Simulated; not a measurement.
# B2Yb2Rh6, PBE: a self-consistent calculation at fixed positions

Program: an electronic-structure code (development build), plane waves with its own PAW datasets. The cell matches entry 1511320 of the Crystallography Open Database, at 1.003 times its volume per atom.

## Input

Lengths are in Å, energies in eV and positions fractional. Keys for the starting density, mixing and convergence are left out.

```yaml
crystal:
  lattice:
    - [4.14393628, 0.0, 0.0]
    - [0.0, 8.28787255, 0.0]
    - [0.0, 0.0, 4.14393628]
  atoms:
    - { symbol: B, position: [0.5, 0.25, 0.5], spin: 0.0 }
    - { symbol: B, position: [0.5, 0.75, 0.5], spin: 0.0 }
    - { symbol: Yb, position: [0.0, 0.0, 0.0], spin: 1.0 }
    - { symbol: Yb, position: [0.0, 0.5, 0.0], spin: -1.0 }
    - { symbol: Rh, position: [0.0, 0.25, 0.5], spin: 1.0 }
    - { symbol: Rh, position: [0.0, 0.75, 0.5], spin: -1.0 }
    - { symbol: Rh, position: [0.5, 0.0, 0.5], spin: 1.0 }
    - { symbol: Rh, position: [0.5, 0.5, 0.5], spin: -1.0 }
    - { symbol: Rh, position: [0.5, 0.25, 0.0], spin: 1.0 }
    - { symbol: Rh, position: [0.5, 0.75, 0.0], spin: -1.0 }
kpoints:
  mp_grid: { grid: [4, 2, 4], shift: [0.5, 0.0, 0.5] }
magnetization:
  spin_polarized: true
scf:
  occupations: { method: methfessel_paxton, width: 0.0194 }
hamiltonian:
  pseudopotentials: { kind: paw }
  xc: pbe
basis:
  ecutwfc: 420
```

## Result

- Free energy: -66324.8174 eV per cell, -6632.4817 eV per atom (its zero depends on the PAW datasets)
- Energy extrapolated to zero smearing: -66324.8175 eV per cell
- Valence electrons: 156
- k-points at the start of the run: 6
- Spin: collinear
- Total spin moment of the cell: about 1.3 μB

Electrons near each atom are the smooth valence density's integral over a sphere (radii in Å: B 1.15, Yb 1.40, Rh 1.40). The spheres may overlap, only waves up to 11 Å⁻¹ are summed, and the values aren't ionic charges. The spin moments are the program's own, from other spheres that don't overlap.

| Atom | Electrons | Spin moment, μB |
|---|---|---|
| B 1 | 3.54 | 0.00 |
| B 2 | 3.54 | 0.00 |
| Yb 3 | 22.18 | 0.55 |
| Yb 4 | 22.18 | 0.55 |
| Rh 5 | 16.51 | 0.03 |
| Rh 6 | 16.51 | 0.03 |
| Rh 7 | 16.50 | 0.02 |
| Rh 8 | 16.50 | 0.02 |
| Rh 9 | 16.51 | 0.03 |
| Rh 10 | 16.51 | 0.03 |

Long-wave Fourier components of the smooth valence density, as its integral over the cell times exp(-iG·r), in electrons:

| h k l | d, Å | Re | Im |
|---|---|---|---|
| 0 0 1 | 4.144 | 8.12 | 0.00 |
| 1 0 0 | 4.144 | 8.12 | 0.00 |
| 0 2 0 | 4.144 | 8.07 | 0.00 |
| 1 0 1 | 2.930 | 13.9 | 0.00 |
| 1 0 -1 | 2.930 | 13.9 | 0.00 |
| 0 2 1 | 2.930 | 13.9 | 0.00 |
| 0 2 -1 | 2.930 | 13.9 | 0.00 |
| 1 2 0 | 2.930 | 13.9 | 0.00 |
| 1 -2 0 | 2.930 | 13.9 | 0.00 |
| 1 2 1 | 2.393 | 77.1 | 0.00 |
| 1 2 -1 | 2.393 | 77.1 | 0.00 |
| 1 -2 1 | 2.393 | 77.1 | 0.00 |
| 1 -2 -1 | 2.393 | 77.1 | 0.00 |
| 0 0 2 | 2.072 | 67.7 | 0.00 |

This state isn't known to be the ground state.
